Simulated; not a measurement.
# Ge2Nb6, r2SCAN: a self-consistent calculation at fixed positions

Program: an electronic-structure code (development build), plane waves with its own PAW datasets. The cell is strained, with displaced atoms. It was generated, and needn't be a real material.

## Input

Lengths are in Å, energies in eV and positions fractional. Keys for the starting density, mixing and convergence are left out.

```yaml
crystal:
  lattice:
    - [5.190535, -0.020401, 0.076594]
    - [-0.020401, 5.120462, 0.079303]
    - [0.076594, 0.079303, 5.166424]
  atoms:
    - { symbol: Ge, position: [0.031122, 0.993909, 0.005569] }
    - { symbol: Ge, position: [0.51388, 0.485135, 0.489489] }
    - { symbol: Nb, position: [0.24626, 0.992507, 0.471431] }
    - { symbol: Nb, position: [0.504823, 0.753915, 0.974974] }
    - { symbol: Nb, position: [0.746026, 0.992589, 0.504749] }
    - { symbol: Nb, position: [0.501349, 0.247593, 0.970647] }
    - { symbol: Nb, position: [0.014427, 0.476709, 0.748273] }
    - { symbol: Nb, position: [0.014968, 0.507838, 0.240799] }
kpoints:
  mp_grid: { grid: [4, 4, 4], shift: [0.0, 0.5, 0.0] }
magnetization:
  spin_polarized: false
scf:
  occupations: { method: fermi_dirac }
  lower_state_search: "off"
hamiltonian:
  pseudopotentials: { kind: paw }
  xc: r2scan
basis:
  ecutwfc: 500
```

## Result

- Free energy: -35990.0416 eV per cell, -4498.7552 eV per atom (its zero depends on the PAW datasets)
- Energy extrapolated to zero smearing: -35989.9048 eV per cell
- Valence electrons: 106
- k-points at the start of the run: 32
- Spin: not polarised

Electrons near each atom are the smooth valence density's integral over a sphere (radii in Å: Ge 1.40, Nb 1.40). The spheres may overlap, only waves up to 11 Å⁻¹ are summed, and the values aren't ionic charges.

| Atom | Electrons |
|---|---|
| Ge 1 | 13.26 |
| Ge 2 | 13.22 |
| Nb 3 | 11.51 |
| Nb 4 | 11.53 |
| Nb 5 | 11.47 |
| Nb 6 | 11.56 |
| Nb 7 | 11.50 |
| Nb 8 | 11.50 |

Long-wave Fourier components of the smooth valence density, as the integral over the cell of the density times exp(-iG·r), in electrons:

| h k l | d, Å | Re | Im |
|---|---|---|---|
| 1 0 0 | 5.189 | -0.30 | -2.83 |
| 0 0 1 | 5.163 | 0.39 | 0.77 |
| 0 1 0 | 5.119 | 0.56 | -0.70 |
| 1 0 1 | 3.716 | 3.37 | -5.48 |
| 0 1 1 | 3.693 | 6.76 | -0.08 |
| 1 -1 0 | 3.660 | 4.52 | -2.12 |
| 1 1 0 | 3.628 | 4.40 | -0.88 |
| 1 0 -1 | 3.607 | 7.15 | -0.37 |
| 0 1 -1 | 3.580 | 3.20 | 1.49 |
| 1 1 1 | 3.030 | -1.15 | -2.91 |
| 1 -1 -1 | 2.987 | 2.21 | 0.21 |
| 1 -1 1 | 2.984 | -3.26 | -1.37 |
| 1 1 -1 | 2.911 | -0.51 | -0.42 |
| 2 0 0 | 2.594 | 28.2 | -7.99 |

This state isn't known to be the ground state.
